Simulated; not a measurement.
# Si4Cu4Gd2, r2SCAN: a self-consistent calculation at fixed positions

Program: an electronic-structure code (development build), plane waves with its own PAW datasets. The cell is a known structure type with other elements put in, at an estimated volume. It was generated, and needn't be a real material.

## Input

Lengths are in Å, energies in eV and positions fractional. Keys for the starting density, mixing and convergence are left out.

```yaml
crystal:
  lattice:
    - [4.15948778, 4.15948778, 0.0]
    - [-4.15948778, 4.15948778, 0.0]
    - [2.07974389, 2.07974389, -4.87331503]
  atoms:
    - { symbol: Si, position: [0.366, 0.0, 0.268], spin: 0.0 }
    - { symbol: Si, position: [0.866, 0.5, 0.268], spin: 0.0 }
    - { symbol: Si, position: [0.134, 0.5, 0.732], spin: 0.0 }
    - { symbol: Si, position: [0.634, 0.0, 0.732], spin: 0.0 }
    - { symbol: Cu, position: [0.0, 0.75, 0.5], spin: 1.0 }
    - { symbol: Cu, position: [0.5, 0.25, 0.5], spin: -1.0 }
    - { symbol: Cu, position: [0.0, 0.25, 0.5], spin: 1.0 }
    - { symbol: Cu, position: [0.5, 0.75, 0.5], spin: -1.0 }
    - { symbol: Gd, position: [0.0, 0.0, 0.0], spin: 7.0 }
    - { symbol: Gd, position: [0.5, 0.5, 0.0], spin: -7.0 }
kpoints:
  mp_grid: { grid: [4, 3, 4], shift: [0.0, 0.5, 0.5] }
magnetization:
  spin_polarized: true
scf:
  occupations: { method: fermi_dirac }
hamiltonian:
  pseudopotentials: { kind: paw }
  xc: r2scan
basis:
  ecutwfc: 500
```

## Result

- Free energy: -47779.0779 eV per cell, -4777.9078 eV per atom (its zero depends on the PAW datasets)
- Energy extrapolated to zero smearing: -47779.0331 eV per cell
- Valence electrons: 128
- k-points at the start of the run: 16
- Spin: collinear
- Total spin moment of the cell: about 0.0 μB

Electrons near each atom are the smooth valence density's integral over a sphere (radii in Å: Si 1.40, Cu 1.40, Gd 1.40). The spheres may overlap, only waves up to 11 Å⁻¹ are summed, and the values aren't ionic charges. The spin moments are the program's own, from other spheres that don't overlap.

| Atom | Electrons | Spin moment, μB |
|---|---|---|
| Si 1 | 3.54 | 0.00 |
| Si 2 | 3.54 | 0.00 |
| Si 3 | 3.54 | 0.00 |
| Si 4 | 3.54 | 0.00 |
| Cu 5 | 18.94 | 0.00 |
| Cu 6 | 18.94 | 0.00 |
| Cu 7 | 18.94 | 0.00 |
| Cu 8 | 18.94 | 0.00 |
| Gd 9 | 15.61 | 7.10 |
| Gd 10 | 15.61 | -7.10 |

Long-wave Fourier components of the smooth valence density, as its integral over the cell times exp(-iG·r), in electrons:

| h k l | d, Å | Re | Im |
|---|---|---|---|
| 0 0 1 | 4.873 | -40.9 | 0.00 |
| 1 1 0 | 3.826 | 19.9 | 0.00 |
| 1 1 1 | 3.826 | 19.9 | 0.00 |
| 1 -1 0 | 3.826 | 19.9 | 0.00 |
| 1 -1 1 | 3.826 | 19.9 | 0.00 |
| 0 2 0 | 2.941 | -33.6 | 0.00 |
| 2 0 1 | 2.941 | -33.6 | 0.00 |
| 1 1 2 | 2.560 | 19.7 | 0.00 |
| 1 1 -1 | 2.560 | 19.7 | 0.00 |
| 1 -1 2 | 2.560 | 19.7 | 0.00 |
| 1 -1 -1 | 2.560 | 19.7 | 0.00 |
| 0 2 1 | 2.518 | 70.4 | 0.00 |
| 0 2 -1 | 2.518 | 70.4 | 0.00 |
| 2 0 0 | 2.518 | 70.4 | 0.00 |

This state isn't known to be the ground state.
